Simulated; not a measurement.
# RhSi2Os2, PBE: a self-consistent calculation at fixed positions

Program: an electronic-structure code (development build), plane waves with its own PAW datasets. The cell is a known structure type with other elements put in, then strained and with its atoms displaced. It was generated, and needn't be a real material.

## Input

Lengths are in Å, energies in eV and positions fractional. Keys for the starting density, mixing and convergence are left out.

```yaml
crystal:
  lattice:
    - [0.007416, 3.871205, 0.022676]
    - [3.91221, 0.007416, -0.027482]
    - [1.992456, 1.912376, -4.650542]
  atoms:
    - { symbol: Rh, position: [0.976888, 0.989953, 0.036071] }
    - { symbol: Si, position: [0.292538, 0.345522, 0.267773] }
    - { symbol: Si, position: [0.626071, 0.657922, 0.773936] }
    - { symbol: Os, position: [0.692893, 0.222842, 0.543471] }
    - { symbol: Os, position: [0.207706, 0.753523, 0.482187] }
kpoints:
  mp_grid: { grid: [5, 5, 4], shift: [0.0, 0.0, 0.0] }
magnetization:
  spin_polarized: false
scf:
  occupations: { method: fermi_dirac }
  lower_state_search: "off"
hamiltonian:
  pseudopotentials: { kind: paw }
  xc: pbe
basis:
  ecutwfc: 420
```

## Result

- Free energy: -30441.0736 eV per cell, -6088.2147 eV per atom (its zero depends on the PAW datasets)
- Energy extrapolated to zero smearing: -30440.9906 eV per cell
- Valence electrons: 57
- k-points at the start of the run: 51
- Spin: not polarised

Electrons near each atom are the smooth valence density's integral over a sphere (radii in Å: Rh 1.40, Si 1.40, Os 1.40). The spheres may overlap, only waves up to 11 Å⁻¹ are summed, and the values aren't ionic charges.

| Atom | Electrons |
|---|---|
| Rh 1 | 16.04 |
| Si 2 | 4.90 |
| Si 3 | 4.84 |
| Os 4 | 15.55 |
| Os 5 | 15.57 |

Long-wave Fourier components of the smooth valence density, as its integral over the cell times exp(-iG·r), in electrons:

| h k l | d, Å | Re | Im |
|---|---|---|---|
| 0 0 1 | 4.648 | -10.9 | -1.16 |
| 0 1 1 | 3.624 | 11.3 | -1.60 |
| 1 0 0 | 3.588 | 9.52 | 1.03 |
| 0 1 0 | 3.588 | 12.4 | 0.94 |
| 1 0 1 | 3.559 | 6.12 | -2.08 |
| 1 1 1 | 2.757 | -4.42 | -5.08 |
| 1 -1 0 | 2.746 | -4.60 | -2.64 |
| 0 1 2 | 2.446 | 4.70 | -3.20 |
| 1 0 -1 | 2.433 | 12.0 | 4.77 |
| 0 1 -1 | 2.412 | 5.16 | 1.92 |
| 1 0 2 | 2.405 | 13.4 | -1.92 |
| 1 -1 -1 | 2.383 | 20.8 | 6.79 |
| 1 1 2 | 2.373 | 21.5 | 0.91 |
| 1 1 0 | 2.369 | 20.1 | 6.70 |

This state isn't known to be the ground state.
